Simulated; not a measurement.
# Ba2FeMoP6, PBE: a self-consistent calculation at fixed positions

Program: an electronic-structure code (development build), plane waves with its own PAW datasets. The cell is a known structure type with other elements put in, at an estimated volume. It was generated, and needn't be a real material.

## Input

Lengths are in Å, energies in eV and positions fractional. Keys for the starting density, mixing and convergence are left out.

```yaml
crystal:
  lattice:
    - [0.0, 4.539005, 4.539005]
    - [4.539005, 0.0, 4.539005]
    - [4.539005, 4.539005, 0.0]
  atoms:
    - { symbol: Ba, position: [0.25, 0.25, 0.25] }
    - { symbol: Ba, position: [0.75, 0.75, 0.75] }
    - { symbol: Fe, position: [0.5, 0.5, 0.5] }
    - { symbol: Mo, position: [0.0, 0.0, 0.0] }
    - { symbol: P, position: [0.7568, 0.2432, 0.2432] }
    - { symbol: P, position: [0.2432, 0.7568, 0.2432] }
    - { symbol: P, position: [0.2432, 0.7568, 0.7568] }
    - { symbol: P, position: [0.7568, 0.2432, 0.7568] }
    - { symbol: P, position: [0.2432, 0.2432, 0.7568] }
    - { symbol: P, position: [0.7568, 0.7568, 0.2432] }
kpoints:
  mp_grid: { grid: [4, 4, 4], shift: [0.0, 0.0, 0.0] }
magnetization:
  spin_polarized: false
scf:
  occupations: { method: fermi_dirac }
  lower_state_search: "off"
hamiltonian:
  pseudopotentials: { kind: paw }
  xc: pbe
basis:
  ecutwfc: 420
```

## Result

- Free energy: -25870.1489 eV per cell, -2587.0149 eV per atom (its zero depends on the PAW datasets)
- Energy extrapolated to zero smearing: -25870.0364 eV per cell
- Valence electrons: 80
- k-points at the start of the run: 8
- Spin: not polarised

Electrons near each atom are the smooth valence density's integral over a sphere (radii in Å: Ba 1.40, Fe 1.40, Mo 1.40, P 1.39). The spheres may overlap, only waves up to 11 Å⁻¹ are summed, and the values aren't ionic charges.

| Atom | Electrons |
|---|---|
| Ba 1 | 7.46 |
| Ba 2 | 7.46 |
| Fe 3 | 16.15 |
| Mo 4 | 13.82 |
| P 5 | 4.73 |
| P 6 | 4.73 |
| P 7 | 4.73 |
| P 8 | 4.73 |
| P 9 | 4.73 |
| P 10 | 4.73 |

Long-wave Fourier components of the smooth valence density, as its integral over the cell times exp(-iG·r), in electrons:

| h k l | d, Å | Re | Im |
|---|---|---|---|
| 1 1 1 | 5.241 | -1.91 | 0.00 |
| 0 0 1 | 5.241 | -1.91 | 0.00 |
| 0 1 0 | 5.241 | -1.91 | 0.00 |
| 1 0 0 | 5.241 | -1.91 | 0.00 |
| 0 1 1 | 4.539 | 18.7 | 0.00 |
| 1 0 1 | 4.539 | 18.7 | 0.00 |
| 1 1 0 | 4.539 | 18.7 | 0.00 |
| 0 1 -1 | 3.210 | 23.8 | 0.00 |
| 1 0 -1 | 3.210 | 23.8 | 0.00 |
| 1 1 2 | 3.210 | 23.8 | 0.00 |
| 1 2 1 | 3.210 | 23.8 | 0.00 |
| 1 -1 0 | 3.210 | 23.8 | 0.00 |
| 2 1 1 | 3.210 | 23.8 | 0.00 |
| 0 2 1 | 2.737 | -4.00 | 0.00 |

This state isn't known to be the ground state.
